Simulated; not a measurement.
# O6Ti2Co2, r2SCAN: a self-consistent calculation at fixed positions

Program: an electronic-structure code (development build), plane waves with its own PAW datasets. The cell matches entry 2310633 of the Crystallography Open Database, at 0.984 times its volume per atom.

## Input

Lengths are in Å, energies in eV and positions fractional. Keys for the starting density, mixing and convergence are left out.

```yaml
crystal:
  lattice:
    - [5.45523434, 0.0, 0.0]
    - [3.12899653, 4.46866506, 0.0]
    - [3.12899653, 1.62885185, 4.16122999]
  atoms:
    - { symbol: O, position: [0.558, 0.956, 0.221] }
    - { symbol: O, position: [0.221, 0.558, 0.956] }
    - { symbol: O, position: [0.956, 0.221, 0.558] }
    - { symbol: O, position: [0.442, 0.044, 0.779] }
    - { symbol: O, position: [0.779, 0.442, 0.044] }
    - { symbol: O, position: [0.044, 0.779, 0.442] }
    - { symbol: Ti, position: [0.1465, 0.1465, 0.1465] }
    - { symbol: Ti, position: [0.8535, 0.8535, 0.8535] }
    - { symbol: Co, position: [0.3549, 0.3549, 0.3549] }
    - { symbol: Co, position: [0.6451, 0.6451, 0.6451] }
kpoints:
  mp_grid: { grid: [4, 4, 4], shift: [0.0, 0.0, 0.0] }
magnetization:
  spin_polarized: true
scf:
  occupations: { method: fermi_dirac, width: 0.1275 }
hamiltonian:
  pseudopotentials: { kind: paw }
  xc: r2scan
basis:
  ecutwfc: 500
```

## Result

- Free energy: -18692.3252 eV per cell, -1869.2325 eV per atom (its zero depends on the PAW datasets)
- Energy extrapolated to zero smearing: -18692.3212 eV per cell
- Valence electrons: 94
- k-points at the start of the run: 14
- Spin: collinear
- Total spin moment of the cell: about 6.0 μB

Electrons near each atom are the smooth valence density's integral over a sphere (radii in Å: O 0.95, Ti 1.40, Co 1.39). The spheres may overlap, only waves up to 11 Å⁻¹ are summed, and the values aren't ionic charges. The spin moments are the program's own, from other spheres that don't overlap.

| Atom | Electrons | Spin moment, μB |
|---|---|---|
| O 1 | 5.81 | 0.07 |
| O 2 | 5.81 | 0.07 |
| O 3 | 5.81 | 0.07 |
| O 4 | 5.81 | 0.07 |
| O 5 | 5.81 | 0.07 |
| O 6 | 5.81 | 0.07 |
| Ti 7 | 12.17 | 0.04 |
| Ti 8 | 12.17 | 0.04 |
| Co 9 | 16.41 | 2.56 |
| Co 10 | 16.41 | 2.56 |

Long-wave Fourier components of the smooth valence density, as its integral over the cell times exp(-iG·r), in electrons:

| h k l | d, Å | Re | Im |
|---|---|---|---|
| 1 1 1 | 4.615 | 6.55 | 0.00 |
| 0 0 1 | 4.161 | -4.46 | 0.00 |
| 0 1 0 | 4.161 | -4.46 | 0.00 |
| 1 0 0 | 4.161 | -4.46 | 0.00 |
| 1 1 0 | 3.691 | -14.9 | 0.00 |
| 0 1 1 | 3.691 | -14.9 | 0.00 |
| 1 0 1 | 3.691 | -14.9 | 0.00 |
| 1 1 2 | 2.712 | -29.2 | 0.00 |
| 1 2 1 | 2.712 | -29.2 | 0.00 |
| 2 1 1 | 2.712 | -29.2 | 0.00 |
| 1 0 -1 | 2.519 | 23.6 | 0.00 |
| 1 -1 0 | 2.519 | 23.6 | 0.00 |
| 0 1 -1 | 2.519 | 23.6 | 0.00 |
| 2 2 1 | 2.338 | 1.02 | 0.00 |

This state isn't known to be the ground state.
